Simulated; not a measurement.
# Cl2, a composed functional: a self-consistent calculation at fixed positions

Program: an electronic-structure code (development build), plane waves with its own PAW datasets. The system is an isolated atom, molecule or cluster in a periodic box.

## Input

Lengths are in Å, energies in eV and positions fractional. Keys for the starting density, mixing and convergence are left out.

```yaml
crystal:
  lattice:
    - [10.846632, 0.0, 0.0]
    - [0.0, 11.790793, 0.0]
    - [0.0, 0.0, 11.931908]
  atoms:
    - { symbol: Cl, position: [0.485320946, 0.547227002, 0.440429127], spin: 0.5 }
    - { symbol: Cl, position: [0.514679054, 0.452772998, 0.559570873], spin: 0.5 }
kpoints:
  mp_grid: { grid: [1, 1, 1], shift: [0, 0, 0] }
magnetization:
  spin_polarized: true
scf:
  occupations: { method: fermi_dirac }
hamiltonian:
  pseudopotentials: { kind: paw }
  xc:
    exchange: pbe
    correlation: pbe
    exx: { coeff: 0.275, omega: 0.109 }
basis:
  ecutwfc: 420
total_charge: 1
```

## Result

- Free energy: -2150.9591 eV per cell, -1075.4796 eV per atom (its zero depends on the PAW datasets)
- Energy extrapolated to zero smearing: -2150.9591 eV per cell
- Valence electrons: 13
- k-points at the start of the run: 1
- Spin: collinear
- Total spin moment of the cell: about 1.0 μB

Electrons near each atom are the smooth valence density's integral over a sphere (radii in Å: Cl 1.28). The spheres may overlap, only waves up to 11 Å⁻¹ are summed, and the values aren't ionic charges. The spin moments are the program's own, from other spheres that don't overlap.

| Atom | Electrons | Spin moment, μB |
|---|---|---|
| Cl 1 | 6.23 | 0.26 |
| Cl 2 | 6.23 | 0.26 |

Long-wave Fourier components of the smooth valence density, as its integral over the cell times exp(-iG·r), in electrons:

| h k l | d, Å | Re | Im |
|---|---|---|---|
| 0 0 1 | 11.932 | -11.6 | 0.00 |
| 0 1 0 | 11.791 | -11.9 | 0.00 |
| 1 0 0 | 10.847 | -12.3 | 0.00 |
| 0 1 1 | 8.387 | 11.9 | 0.00 |
| 0 1 -1 | 8.387 | 9.47 | 0.00 |
| 1 0 1 | 8.026 | 10.6 | 0.00 |
| 1 0 -1 | 8.026 | 11.3 | 0.00 |
| 1 1 0 | 7.983 | 11.5 | 0.00 |
| 1 -1 0 | 7.983 | 11.0 | 0.00 |
| 1 1 1 | 6.635 | -11.2 | 0.00 |
| 1 1 -1 | 6.635 | -9.54 | 0.00 |
| 1 -1 1 | 6.635 | -8.33 | 0.00 |
| 1 -1 -1 | 6.635 | -11.3 | 0.00 |
| 0 0 2 | 5.966 | 8.19 | 0.00 |

This state isn't known to be the ground state.
